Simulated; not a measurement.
# Si2Co2Dy, PBE +U: a self-consistent calculation at fixed positions

Program: an electronic-structure code (development build), plane waves with its own PAW datasets. The cell matches entry 1541024 of the Crystallography Open Database, at 0.977 times its volume per atom.

## Input

Lengths are in Å, energies in eV and positions fractional. Keys for the starting density, mixing and convergence are left out.

```yaml
crystal:
  lattice:
    - [-1.95302477, 1.95302477, 4.83790435]
    - [1.95302477, -1.95302477, 4.83790435]
    - [1.95302477, 1.95302477, -4.83790435]
  atoms:
    - { symbol: Si, position: [0.38, 0.38, 0.0], spin: 0.0 }
    - { symbol: Si, position: [0.62, 0.62, 0.0], spin: 0.0 }
    - { symbol: Co, position: [0.75, 0.25, 0.5], spin: 3.0 }
    - { symbol: Co, position: [0.25, 0.75, 0.5], spin: -3.0 }
    - { symbol: Dy, position: [0.0, 0.0, 0.0], spin: 5.0 }
kpoints:
  mp_grid: { grid: [5, 5, 6], shift: [0.5, 0.5, 0.0] }
magnetization:
  spin_polarized: true
scf:
  occupations: { method: cold, width: 0.1595 }
hamiltonian:
  pseudopotentials: { kind: paw }
  xc: pbe
  hubbard:
    projectors: all-electron-ortho-atomic
    sites: [{ species: Co, l: d, u_eff: 2.42 }]
basis:
  ecutwfc: 420
```

## Result

- Free energy: -22129.3701 eV per cell, -4425.8740 eV per atom (its zero depends on the PAW datasets)
- Energy extrapolated to zero smearing: -22129.3758 eV per cell
- Valence electrons: 62
- k-points at the start of the run: 48
- Spin: collinear
- Total spin moment of the cell: about 4.8 μB

Electrons near each atom are the smooth valence density's integral over a sphere (radii in Å: Si 1.40, Co 1.39, Dy 1.40). The spheres may overlap, only waves up to 11 Å⁻¹ are summed, and the values aren't ionic charges. The spin moments are the program's own, from other spheres that don't overlap.

| Atom | Electrons | Spin moment, μB |
|---|---|---|
| Si 1 | 3.84 | -0.01 |
| Si 2 | 3.84 | -0.01 |
| Co 3 | 17.04 | 0.92 |
| Co 4 | 17.04 | -0.85 |
| Dy 5 | 17.91 | 4.75 |

Long-wave Fourier components of the smooth valence density, as its integral over the cell times exp(-iG·r), in electrons:

| h k l | d, Å | Re | Im |
|---|---|---|---|
| 1 1 -1 | 4.838 | -13.5 | 0.00 |
| 0 1 0 | 3.622 | 11.7 | 0.00 |
| 0 1 -1 | 3.622 | 11.7 | 0.00 |
| 1 0 0 | 3.622 | 11.7 | 0.00 |
| 1 0 -1 | 3.622 | 11.7 | 0.00 |
| 0 0 1 | 2.762 | -10.7 | 0.00 |
| 1 -1 0 | 2.762 | -10.7 | 0.00 |
| 1 2 -2 | 2.487 | 11.4 | 0.00 |
| 1 2 -1 | 2.487 | 11.4 | 0.00 |
| 2 1 -2 | 2.487 | 11.4 | 0.00 |
| 2 1 -1 | 2.487 | 11.4 | 0.00 |
| 2 2 -2 | 2.419 | 31.6 | 0.00 |
| 2 0 -1 | 2.399 | 32.5 | 0.00 |
| 0 2 -1 | 2.399 | 32.5 | 0.00 |

This state isn't known to be the ground state. An open f shell has many self-consistent states, and a run often ends in a higher one.
